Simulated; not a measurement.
# Bi2YCdO4, r2SCAN: a self-consistent calculation at fixed positions

Program: an electronic-structure code (development build), plane waves with its own PAW datasets. The cell is a known structure type with other elements put in, at an estimated volume. It was generated, and needn't be a real material.

## Input

Lengths are in Å, energies in eV and positions fractional. Keys for the starting density, mixing and convergence are left out.

```yaml
crystal:
  lattice:
    - [3.701647, 0.0, 0.0]
    - [0.0, 3.701647, 0.0]
    - [0.0, 0.0, 9.071537]
  atoms:
    - { symbol: Bi, position: [0.5, 0.5, 0.7414] }
    - { symbol: Bi, position: [0.5, 0.5, 0.2586] }
    - { symbol: "Y", position: [0.0, 0.0, 0.0] }
    - { symbol: Cd, position: [0.0, 0.0, 0.5] }
    - { symbol: O, position: [0.5, 0.0, 0.858] }
    - { symbol: O, position: [0.0, 0.5, 0.858] }
    - { symbol: O, position: [0.5, 0.0, 0.142] }
    - { symbol: O, position: [0.0, 0.5, 0.142] }
kpoints:
  mp_grid: { grid: [5, 5, 2], shift: [0.5, 0.5, 0.0] }
magnetization:
  spin_polarized: false
scf:
  occupations: { method: fermi_dirac }
  lower_state_search: "off"
hamiltonian:
  pseudopotentials: { kind: paw }
  xc: r2scan
basis:
  ecutwfc: 500
```

## Result

- Free energy: -39226.7249 eV per cell, -4903.3406 eV per atom (its zero depends on the PAW datasets)
- Energy extrapolated to zero smearing: -39226.6842 eV per cell
- Valence electrons: 85
- k-points at the start of the run: 12
- Spin: not polarised

Electrons near each atom are the smooth valence density's integral over a sphere (radii in Å: Bi 1.40, Y 1.40, Cd 1.40, O 0.95). The spheres may overlap, only waves up to 11 Å⁻¹ are summed, and the values aren't ionic charges.

| Atom | Electrons |
|---|---|
| Bi 1 | 13.00 |
| Bi 2 | 13.00 |
| Y 3 | 9.26 |
| Cd 4 | 18.72 |
| O 5 | 5.86 |
| O 6 | 5.86 |
| O 7 | 5.86 |
| O 8 | 5.86 |

Long-wave Fourier components of the smooth valence density, as its integral over the cell times exp(-iG·r), in electrons:

| h k l | d, Å | Re | Im |
|---|---|---|---|
| 0 0 1 | 9.072 | 4.07 | 0.00 |
| 0 0 2 | 4.536 | -1.90 | 0.00 |
| 0 1 0 | 3.702 | 2.81 | 0.00 |
| 1 0 0 | 3.702 | 2.81 | 0.00 |
| 0 1 1 | 3.427 | -7.36 | 0.00 |
| 0 1 -1 | 3.427 | -7.36 | 0.00 |
| 1 0 1 | 3.427 | -7.36 | 0.00 |
| 1 0 -1 | 3.427 | -7.36 | 0.00 |
| 0 0 3 | 3.024 | -21.8 | 0.00 |
| 0 1 2 | 2.868 | 33.0 | 0.00 |
| 0 1 -2 | 2.868 | 33.0 | 0.00 |
| 1 0 2 | 2.868 | 33.0 | 0.00 |
| 1 0 -2 | 2.868 | 33.0 | 0.00 |
| 1 1 0 | 2.618 | 13.5 | 0.00 |

This state isn't known to be the ground state.
